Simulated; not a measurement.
# Au2Br6Rb2, PBE: a self-consistent calculation at fixed positions

Program: an electronic-structure code (development build), plane waves with its own PAW datasets. The cell is a known structure type with other elements put in, at an estimated volume. It was generated, and needn't be a real material.

## Input

Lengths are in Å, energies in eV and positions fractional. Keys for the starting density, mixing and convergence are left out.

```yaml
crystal:
  lattice:
    - [0.0, 7.76002, 0.0]
    - [7.76002, 0.0, 0.0]
    - [3.88001, 3.88001, -5.654547]
  atoms:
    - { symbol: Au, position: [0.0, 0.0, 0.0] }
    - { symbol: Au, position: [0.5, 0.5, 0.0] }
    - { symbol: Br, position: [0.222, 0.222, 0.0] }
    - { symbol: Br, position: [0.222, 0.778, 0.0] }
    - { symbol: Br, position: [0.778, 0.778, 0.0] }
    - { symbol: Br, position: [0.778, 0.222, 0.0] }
    - { symbol: Br, position: [0.7122, 0.7122, 0.5756] }
    - { symbol: Br, position: [0.2878, 0.2878, 0.4244] }
    - { symbol: Rb, position: [0.75, 0.25, 0.5] }
    - { symbol: Rb, position: [0.25, 0.75, 0.5] }
kpoints:
  mp_grid: { grid: [3, 3, 3], shift: [0.0, 0.0, 0.5] }
magnetization:
  spin_polarized: false
scf:
  occupations: { method: fermi_dirac }
  lower_state_search: "off"
hamiltonian:
  pseudopotentials: { kind: paw }
  xc: pbe
basis:
  ecutwfc: 420
```

## Result

- Free energy: -49540.9237 eV per cell, -4954.0924 eV per atom (its zero depends on the PAW datasets)
- Energy extrapolated to zero smearing: -49540.9224 eV per cell
- Valence electrons: 98
- k-points at the start of the run: 6
- Spin: not polarised

Electrons near each atom are the smooth valence density's integral over a sphere (radii in Å: Au 1.40, Br 1.40, Rb 1.40). The spheres may overlap, only waves up to 11 Å⁻¹ are summed, and the values aren't ionic charges.

| Atom | Electrons |
|---|---|
| Au 1 | 17.98 |
| Au 2 | 17.86 |
| Br 3 | 6.11 |
| Br 4 | 6.11 |
| Br 5 | 6.11 |
| Br 6 | 6.11 |
| Br 7 | 6.15 |
| Br 8 | 6.15 |
| Rb 9 | 7.42 |
| Rb 10 | 7.42 |

Long-wave Fourier components of the smooth valence density, as the integral over the cell of the density times exp(-iG·r), in electrons:

| h k l | d, Å | Re | Im |
|---|---|---|---|
| 0 1 0 | 6.399 | 1.25 | 0.00 |
| 1 0 0 | 6.399 | 1.25 | 0.00 |
| 0 1 1 | 6.399 | 1.25 | 0.00 |
| 1 0 1 | 6.399 | 1.25 | 0.00 |
| 0 0 1 | 5.654 | 31.1 | 0.00 |
| 1 1 1 | 5.487 | 30.3 | 0.00 |
| 1 -1 0 | 5.487 | 30.3 | 0.00 |
| 1 1 0 | 3.938 | 32.0 | 0.00 |
| 1 -1 1 | 3.938 | 32.0 | 0.00 |
| 1 -1 -1 | 3.938 | 32.0 | 0.00 |
| 1 1 2 | 3.938 | 32.0 | 0.00 |
| 0 2 1 | 3.880 | 31.4 | 0.00 |
| 2 0 1 | 3.880 | 31.4 | 0.00 |
| 0 1 -1 | 3.391 | 6.94 | 0.00 |

This state isn't known to be the ground state.
